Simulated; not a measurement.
# H4S4Li4, r2SCAN: a self-consistent calculation at fixed positions

Program: an electronic-structure code (development build), plane waves with its own PAW datasets. The cell is strained, with displaced atoms. It was generated, and needn't be a real material.

## Input

Lengths are in Å, energies in eV and positions fractional. Keys for the starting density, mixing and convergence are left out.

```yaml
crystal:
  lattice:
    - [6.229777, 0.062232, -0.046371]
    - [0.039853, 4.089236, -0.060917]
    - [-0.059073, -0.121181, 7.962552]
  atoms:
    - { symbol: H, position: [0.007604, 0.97893, 0.439785] }
    - { symbol: H, position: [0.999682, 0.006152, 0.938553] }
    - { symbol: H, position: [0.507738, 0.131449, 0.005835] }
    - { symbol: H, position: [0.507826, 0.88644, 0.496188] }
    - { symbol: S, position: [0.505654, 0.46712, 0.004199] }
    - { symbol: S, position: [0.501222, 0.523201, 0.490698] }
    - { symbol: S, position: [0.996492, 0.998593, 0.263826] }
    - { symbol: S, position: [0.992576, 0.000887, 0.758935] }
    - { symbol: Li, position: [0.242647, 0.501614, 0.74368] }
    - { symbol: Li, position: [0.747609, 0.468664, 0.256487] }
    - { symbol: Li, position: [0.756981, 0.491526, 0.752841] }
    - { symbol: Li, position: [0.254267, 0.481446, 0.252785] }
kpoints:
  mp_grid: { grid: [3, 5, 3], shift: [0.0, 0.5, 0.5] }
magnetization:
  spin_polarized: false
scf:
  occupations: { method: cold, width: 0.0159 }
  lower_state_search: "off"
hamiltonian:
  pseudopotentials: { kind: paw }
  xc: r2scan
basis:
  ecutwfc: 500
```

## Result

- Free energy: -4517.5380 eV per cell, -376.4615 eV per atom (its zero depends on the PAW datasets)
- Energy extrapolated to zero smearing: -4517.5380 eV per cell
- Valence electrons: 40
- k-points at the start of the run: 23
- Spin: not polarised

Electrons near each atom are the smooth valence density's integral over a sphere (radii in Å: H 0.66, S 1.32, Li 1.40). The spheres may overlap, only waves up to 11 Å⁻¹ are summed, and the values aren't ionic charges.

| Atom | Electrons |
|---|---|
| H 1 | 0.70 |
| H 2 | 0.67 |
| H 3 | 0.72 |
| H 4 | 0.63 |
| S 5 | 5.50 |
| S 6 | 5.41 |
| S 7 | 5.46 |
| S 8 | 5.45 |
| Li 9 | 2.58 |
| Li 10 | 2.74 |
| Li 11 | 2.65 |
| Li 12 | 2.68 |

Long-wave Fourier components of the smooth valence density, as its integral over the cell times exp(-iG·r), in electrons:

| h k l | d, Å | Re | Im |
|---|---|---|---|
| 0 0 1 | 7.959 | -0.36 | -0.53 |
| 1 0 0 | 6.228 | 0.10 | 0.63 |
| 1 0 -1 | 4.940 | -0.04 | -0.50 |
| 1 0 1 | 4.871 | -0.29 | 0.97 |
| 0 1 0 | 4.087 | -6.07 | -0.98 |
| 0 0 2 | 3.980 | -6.15 | 2.57 |
| 0 1 -1 | 3.681 | 0.46 | -2.64 |
| 0 1 1 | 3.592 | -0.40 | -2.07 |
| 1 1 0 | 3.448 | 13.7 | 0.44 |
| 1 -1 0 | 3.387 | 12.7 | -0.22 |
| 1 0 -2 | 3.376 | -12.9 | -1.78 |
| 1 0 2 | 3.332 | -13.3 | 1.64 |
| 1 1 -1 | 3.203 | -0.05 | 2.31 |
| 1 -1 1 | 3.136 | -0.26 | -2.44 |

This state isn't known to be the ground state.
